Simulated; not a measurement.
# KBr6YCs2, r2SCAN: a self-consistent calculation at fixed positions

Program: an electronic-structure code (development build), plane waves with its own PAW datasets. The cell is a known structure type with other elements put in, then strained and with its atoms displaced. It was generated, and needn't be a real material.

## Input

Lengths are in Å, energies in eV and positions fractional. Keys for the starting density, mixing and convergence are left out.

```yaml
crystal:
  lattice:
    - [-0.046928, 5.755795, 5.768223]
    - [5.691734, -0.040475, 5.76177]
    - [5.589888, 5.647497, 0.06137]
  atoms:
    - { symbol: K, position: [0.498619, 0.520562, 0.486757] }
    - { symbol: Br, position: [0.751799, 0.237858, 0.250293] }
    - { symbol: Br, position: [0.241213, 0.750894, 0.221697] }
    - { symbol: Br, position: [0.252539, 0.745193, 0.749425] }
    - { symbol: Br, position: [0.74984, 0.255676, 0.736791] }
    - { symbol: Br, position: [0.2382, 0.252495, 0.753791] }
    - { symbol: Br, position: [0.726692, 0.768854, 0.264044] }
    - { symbol: "Y", position: [0.997288, 0.029753, 0.977719] }
    - { symbol: Cs, position: [0.265867, 0.208538, 0.242006] }
    - { symbol: Cs, position: [0.728798, 0.774387, 0.755747] }
kpoints:
  mp_grid: { grid: [3, 3, 3], shift: [0.0, 0.0, 0.5] }
magnetization:
  spin_polarized: false
scf:
  occupations: { method: fermi_dirac, width: 0.0454 }
  lower_state_search: "off"
hamiltonian:
  pseudopotentials: { kind: paw }
  xc: r2scan
basis:
  ecutwfc: 500
```

## Result

- Free energy: -33551.6743 eV per cell, -3355.1674 eV per atom (its zero depends on the PAW datasets)
- Energy extrapolated to zero smearing: -33551.6743 eV per cell
- Valence electrons: 80
- k-points at the start of the run: 14
- Spin: not polarised

Electrons near each atom are the smooth valence density's integral over a sphere (radii in Å: K 1.40, Br 1.40, Y 1.40, Cs 1.40). The spheres may overlap, only waves up to 11 Å⁻¹ are summed, and the values aren't ionic charges.

| Atom | Electrons |
|---|---|
| K 1 | 8.00 |
| Br 2 | 6.16 |
| Br 3 | 6.15 |
| Br 4 | 6.15 |
| Br 5 | 6.15 |
| Br 6 | 6.17 |
| Br 7 | 6.15 |
| Y 8 | 8.73 |
| Cs 9 | 6.67 |
| Cs 10 | 6.67 |

Long-wave Fourier components of the smooth valence density, as its integral over the cell times exp(-iG·r), in electrons:

| h k l | d, Å | Re | Im |
|---|---|---|---|
| 1 0 0 | 6.651 | -0.52 | 0.03 |
| 0 1 0 | 6.642 | 4.66 | -0.42 |
| 1 1 1 | 6.578 | 1.28 | 0.10 |
| 0 0 1 | 6.485 | 1.86 | 0.62 |
| 1 1 0 | 5.734 | 14.2 | -3.16 |
| 1 0 1 | 5.720 | 14.3 | 0.37 |
| 0 1 1 | 5.663 | 14.4 | -2.24 |
| 1 -1 0 | 4.078 | 12.8 | 3.66 |
| 2 1 1 | 4.074 | 13.8 | -1.49 |
| 1 2 1 | 4.049 | 12.8 | -0.49 |
| 0 1 -1 | 4.025 | 13.0 | -1.22 |
| 1 0 -1 | 4.009 | 13.4 | -3.43 |
| 1 1 2 | 3.973 | 13.6 | -1.45 |
| 2 0 1 | 3.480 | 0.62 | 0.32 |

This state isn't known to be the ground state.
